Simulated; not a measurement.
# Sb4Pd2Nd2, r2SCAN: a self-consistent calculation at fixed positions

Program: an electronic-structure code (development build), plane waves with its own PAW datasets. The cell matches entry 1526716 of the Crystallography Open Database, at 1.007 times its volume per atom.

## Input

Lengths are in Å, energies in eV and positions fractional. Keys for the starting density, mixing and convergence are left out.

```yaml
crystal:
  lattice:
    - [4.45003621, 0.0, 0.0]
    - [0.0, 4.45003621, 0.0]
    - [0.0, 0.0, 9.72523342]
  atoms:
    - { symbol: Sb, position: [0.75, 0.25, 0.5], spin: 0.0 }
    - { symbol: Sb, position: [0.25, 0.75, 0.5], spin: 0.0 }
    - { symbol: Pd, position: [0.75, 0.25, 0.0], spin: 1.0 }
    - { symbol: Pd, position: [0.25, 0.75, 0.0], spin: 1.0 }
    - { symbol: Nd, position: [0.25, 0.25, 0.2546], spin: 3.0 }
    - { symbol: Nd, position: [0.75, 0.75, 0.7454], spin: 3.0 }
    - { symbol: Sb, position: [0.25, 0.25, 0.6545], spin: 0.0 }
    - { symbol: Sb, position: [0.75, 0.75, 0.3455], spin: 0.0 }
kpoints:
  mp_grid: { grid: [4, 4, 2], shift: [0.0, 0.0, 0.0] }
magnetization:
  spin_polarized: true
scf:
  occupations: { method: fermi_dirac }
hamiltonian:
  pseudopotentials: { kind: paw }
  xc: r2scan
basis:
  ecutwfc: 500
```

## Result

- Free energy: -54654.4965 eV per cell, -6831.8121 eV per atom (its zero depends on the PAW datasets)
- Energy extrapolated to zero smearing: -54654.3669 eV per cell
- Valence electrons: 124
- k-points at the start of the run: 20 (the crystal's symmetry wasn't imposed)
- Spin: collinear
- Total spin moment of the cell: about 7.9 μB

Electrons near each atom are the smooth valence density's integral over a sphere (radii in Å: Sb 1.40, Pd 1.40, Nd 1.40). The spheres may overlap, only waves up to 11 Å⁻¹ are summed, and the values aren't ionic charges. The spin moments are the program's own, from other spheres that don't overlap.

| Atom | Electrons | Spin moment, μB |
|---|---|---|
| Sb 1 | 13.59 | 0.04 |
| Sb 2 | 13.59 | 0.04 |
| Pd 3 | 17.03 | -0.03 |
| Pd 4 | 17.03 | -0.03 |
| Nd 5 | 11.60 | 3.48 |
| Nd 6 | 11.60 | 3.48 |
| Sb 7 | 13.46 | 0.05 |
| Sb 8 | 13.46 | 0.05 |

Long-wave Fourier components of the smooth valence density, as its integral over the cell times exp(-iG·r), in electrons:

| h k l | d, Å | Re | Im |
|---|---|---|---|
| 0 0 1 | 9.725 | -10.3 | 0.00 |
| 0 0 2 | 4.863 | 25.6 | 0.00 |
| 0 1 1 | 4.046 | 0.27 | 0.00 |
| 0 1 -1 | 4.046 | -0.27 | 0.00 |
| 1 0 1 | 4.046 | 0.27 | 0.00 |
| 1 0 -1 | 4.046 | -0.27 | 0.00 |
| 0 1 2 | 3.283 | -16.7 | 0.00 |
| 0 1 -2 | 3.283 | 16.7 | 0.00 |
| 1 0 2 | 3.283 | -16.7 | 0.00 |
| 1 0 -2 | 3.283 | 16.7 | 0.00 |
| 0 0 3 | 3.242 | 25.7 | 0.00 |
| 1 1 0 | 3.147 | 10.2 | 0.00 |
| 1 -1 0 | 3.147 | -10.2 | 0.00 |
| 1 1 1 | 2.994 | 16.0 | 0.00 |

This state isn't known to be the ground state. An open f shell has many self-consistent states, and a run often ends in a higher one.
